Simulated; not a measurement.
# F8Sc2Li2, PBE: a self-consistent calculation at fixed positions

Program: an electronic-structure code (development build), plane waves with its own PAW datasets. The cell is disordered. It was generated, and needn't be a real material.

## Input

Lengths are in Å, energies in eV and positions fractional. Keys for the starting density, mixing and convergence are left out.

```yaml
crystal:
  lattice:
    - [5.243338, -0.656901, 0.109503]
    - [-0.500483, 4.472525, -0.611209]
    - [0.416341, 0.332892, 5.497721]
  atoms:
    - { symbol: F, position: [0.085001, 0.835806, 0.087696] }
    - { symbol: F, position: [0.358389, 0.714099, 0.891668] }
    - { symbol: F, position: [0.851337, 0.538195, 0.006419] }
    - { symbol: F, position: [0.920695, 0.611415, 0.293074] }
    - { symbol: F, position: [0.643357, 0.931009, 0.947271] }
    - { symbol: F, position: [0.692543, 0.652888, 0.754072] }
    - { symbol: F, position: [0.903845, 0.982032, 0.758183] }
    - { symbol: F, position: [0.333419, 0.140186, 0.243738] }
    - { symbol: Sc, position: [0.3589, 0.202882, 0.791755] }
    - { symbol: Sc, position: [0.809002, 0.08823, 0.361672] }
    - { symbol: Li, position: [0.371247, 0.612239, 0.24924] }
    - { symbol: Li, position: [0.070808, 0.610286, 0.639834] }
kpoints:
  mp_grid: { grid: [4, 4, 4], shift: [0.0, 0.5, 0.5] }
magnetization:
  spin_polarized: false
scf:
  occupations: { method: fermi_dirac }
  lower_state_search: "off"
hamiltonian:
  pseudopotentials: { kind: paw }
  xc: pbe
basis:
  ecutwfc: 420
```

## Result

- Free energy: -11131.6767 eV per cell, -927.6397 eV per atom (its zero depends on the PAW datasets)
- Energy extrapolated to zero smearing: -11131.5752 eV per cell
- Valence electrons: 84
- k-points at the start of the run: 32
- Spin: not polarised

Electrons near each atom are the smooth valence density's integral over a sphere (radii in Å: F 0.96, Sc 1.40, Li 1.40). The spheres may overlap, only waves up to 11 Å⁻¹ are summed, and the values aren't ionic charges.

| Atom | Electrons |
|---|---|
| F 1 | 6.81 |
| F 2 | 6.81 |
| F 3 | 6.73 |
| F 4 | 6.80 |
| F 5 | 6.84 |
| F 6 | 6.80 |
| F 7 | 6.77 |
| F 8 | 6.65 |
| Sc 9 | 9.29 |
| Sc 10 | 9.24 |
| Li 11 | 2.76 |
| Li 12 | 3.06 |

Long-wave Fourier components of the smooth valence density, as its integral over the cell times exp(-iG·r), in electrons:

| h k l | d, Å | Re | Im |
|---|---|---|---|
| 0 0 1 | 5.491 | 17.4 | 4.09 |
| 1 0 0 | 5.125 | 4.97 | 7.79 |
| 0 1 0 | 4.406 | 8.98 | 11.5 |
| 1 0 1 | 3.886 | -5.42 | -12.5 |
| 1 -1 0 | 3.798 | 4.41 | -8.37 |
| 1 0 -1 | 3.621 | -2.25 | 6.14 |
| 0 1 -1 | 3.550 | 4.21 | 11.0 |
| 0 1 1 | 3.333 | -3.91 | 11.0 |
| 1 -1 1 | 3.294 | -9.07 | 5.57 |
| 1 1 0 | 3.017 | -8.59 | 6.31 |
| 1 -1 -1 | 2.977 | 4.51 | -15.2 |
| 0 0 2 | 2.745 | -15.2 | 13.1 |
| 1 1 -1 | 2.647 | -5.54 | -2.97 |
| 1 1 1 | 2.642 | -0.71 | -4.24 |

This state isn't known to be the ground state.
